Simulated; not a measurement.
# BaEr2CoO5, PBE +U: a self-consistent calculation at fixed positions

Program: an electronic-structure code (development build), plane waves with its own PAW datasets. The cell is strained, with displaced atoms. It was generated, and needn't be a real material.

## Input

Lengths are in Å, energies in eV and positions fractional. Keys for the starting density, mixing and convergence are left out.

```yaml
crystal:
  lattice:
    - [0.000233, 5.945077, 0.003522]
    - [3.845375, 0.000151, -0.00197]
    - [1.925817, 2.969129, -5.878183]
  atoms:
    - { symbol: Ba, position: [0.995645, 0.028492, 0.011152] }
    - { symbol: Er, position: [0.721351, 0.273578, 0.575408] }
    - { symbol: Er, position: [0.299957, 0.803575, 0.404975] }
    - { symbol: Co, position: [0.501885, 0.535558, 0.007368] }
    - { symbol: O, position: [0.522757, 0.018944, 0.996602] }
    - { symbol: O, position: [0.086147, 0.337534, 0.296012] }
    - { symbol: O, position: [0.57983, 0.380109, 0.305023] }
    - { symbol: O, position: [0.901118, 0.669718, 0.701876] }
    - { symbol: O, position: [0.429923, 0.668915, 0.675964] }
kpoints:
  mp_grid: { grid: [4, 5, 3], shift: [0.0, 0.5, 0.0] }
magnetization:
  spin_polarized: true
scf:
  occupations: { method: cold, width: 0.013 }
hamiltonian:
  pseudopotentials: { kind: paw }
  xc: pbe
  hubbard:
    projectors: atomic
    sites:
      - { species: Co, l: d, u_eff: 4.16 }
      - { species: Er, l: f, u_eff: 2.66 }
basis:
  ecutwfc: 420
```

## Result

- Free energy: -38095.7012 eV per cell, -4232.8557 eV per atom (its zero depends on the PAW datasets)
- Energy extrapolated to zero smearing: -38095.7012 eV per cell
- Valence electrons: 101
- k-points at the start of the run: 31
- Spin: collinear
- Total spin moment of the cell: about 3.0 μB

Electrons near each atom are the smooth valence density's integral over a sphere (radii in Å: Ba 1.40, Er 1.40, Co 1.39, O 0.95). The spheres may overlap, only waves up to 11 Å⁻¹ are summed, and the values aren't ionic charges. The spin moments are the program's own, from other spheres that don't overlap.

| Atom | Electrons | Spin moment, μB |
|---|---|---|
| Ba 1 | 7.34 | 0.00 |
| Er 2 | 19.95 | 2.91 |
| Er 3 | 19.89 | 2.92 |
| Co 4 | 16.62 | -2.40 |
| O 5 | 5.75 | -0.07 |
| O 6 | 5.65 | -0.03 |
| O 7 | 5.65 | -0.04 |
| O 8 | 5.61 | -0.03 |
| O 9 | 5.62 | -0.02 |

Long-wave Fourier components of the smooth valence density, as its integral over the cell times exp(-iG·r), in electrons:

| h k l | d, Å | Re | Im |
|---|---|---|---|
| 0 0 1 | 5.879 | -12.4 | -3.37 |
| 1 0 0 | 5.308 | -23.6 | 2.47 |
| 1 0 1 | 5.303 | -24.5 | 1.18 |
| 0 1 1 | 3.656 | -1.76 | 0.05 |
| 0 1 0 | 3.654 | -12.0 | 1.92 |
| 1 0 -1 | 3.274 | 9.66 | -1.90 |
| 1 0 2 | 3.270 | 7.60 | 2.70 |
| 1 1 1 | 3.229 | -18.5 | 3.88 |
| 1 -1 0 | 3.229 | -15.4 | -1.32 |
| 2 0 1 | 2.973 | 30.7 | -4.93 |
| 0 0 2 | 2.939 | 19.9 | -0.62 |
| 1 -1 -1 | 2.832 | 30.3 | 6.54 |
| 1 1 2 | 2.830 | 31.0 | -6.84 |
| 1 1 0 | 2.830 | 35.5 | -11.7 |

This state isn't known to be the ground state. An open f shell has many self-consistent states, and a run often ends in a higher one.
